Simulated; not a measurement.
# V2F4, r2SCAN +U with spin-orbit coupling: a self-consistent calculation at fixed positions

Program: an electronic-structure code (development build), plane waves with its own PAW datasets. The cell is a known structure type with other elements put in, at an estimated volume. It was generated, and needn't be a real material.

## Input

Lengths are in Å, energies in eV and positions fractional. Keys for the starting density, mixing and convergence are left out.

```yaml
crystal:
  lattice:
    - [4.89969321, 0.0, 0.0]
    - [0.0, 4.89969321, 0.0]
    - [0.0, 0.0, 3.22082155]
  atoms:
    - { symbol: V, position: [0.0, 0.0, 0.0] }
    - { symbol: V, position: [0.5, 0.5, 0.5] }
    - { symbol: F, position: [0.304, 0.304, 0.0] }
    - { symbol: F, position: [0.696, 0.696, 0.0] }
    - { symbol: F, position: [0.804, 0.196, 0.5] }
    - { symbol: F, position: [0.196, 0.804, 0.5] }
kpoints:
  mp_grid: { grid: [4, 4, 6], shift: [0.5, 0.5, 0.0] }
magnetization:
  noncollinear: true
  spin_orbit: true
scf:
  occupations: { method: gaussian, width: 0.0938 }
hamiltonian:
  pseudopotentials: { kind: paw_fr }
  xc: r2scan
  hubbard:
    projectors: all-electron-ortho-atomic
    sites: [{ species: V, l: d, u_eff: 3.64 }]
basis:
  ecutwfc: 500
```

## Result

- Free energy: -9068.7881 eV per cell, -1511.4647 eV per atom (its zero depends on the PAW datasets)
- Energy extrapolated to zero smearing: -9068.7823 eV per cell
- Valence electrons: 54
- k-points at the start of the run: 12
- Spin: spinor wavefunctions, with every site's spin moment under 0.01 μB

Electrons near each atom are the smooth valence density's integral over a sphere (radii in Å: V 1.40, F 0.96). The spheres may overlap, only waves up to 11 Å⁻¹ are summed, and the values aren't ionic charges.

| Atom | Electrons |
|---|---|
| V 1 | 12.07 |
| V 2 | 12.07 |
| F 3 | 6.78 |
| F 4 | 6.78 |
| F 5 | 6.78 |
| F 6 | 6.78 |

Eigenvalues of the Hubbard occupation matrices (spin and orbital together):

- V 1 3d: 0.03 0.03 0.09 0.09 0.09 0.09 0.52 0.52 0.99 0.99
- V 2 3d: 0.03 0.03 0.09 0.09 0.09 0.09 0.52 0.52 0.99 0.99

Long-wave Fourier components of the smooth valence density, as its integral over the cell times exp(-iG·r), in electrons:

| h k l | d, Å | Re | Im |
|---|---|---|---|
| 1 1 0 | 3.465 | 20.8 | 0.00 |
| 1 -1 0 | 3.465 | 20.8 | 0.00 |
| 0 1 1 | 2.691 | 8.42 | 0.00 |
| 0 1 -1 | 2.691 | 8.42 | 0.00 |
| 1 0 1 | 2.691 | 8.42 | 0.00 |
| 1 0 -1 | 2.691 | 8.42 | 0.00 |
| 0 2 0 | 2.450 | -0.70 | 0.00 |
| 2 0 0 | 2.450 | -0.70 | 0.00 |
| 1 1 1 | 2.359 | -16.7 | 0.00 |
| 1 1 -1 | 2.359 | -16.7 | 0.00 |
| 1 -1 1 | 2.359 | 16.7 | 0.00 |
| 1 -1 -1 | 2.359 | 16.7 | 0.00 |
| 1 2 0 | 2.191 | 10.3 | 0.00 |
| 1 -2 0 | 2.191 | -10.3 | 0.00 |

A later search on this cell and these settings reached a lower state, so the state above isn't the ground state.
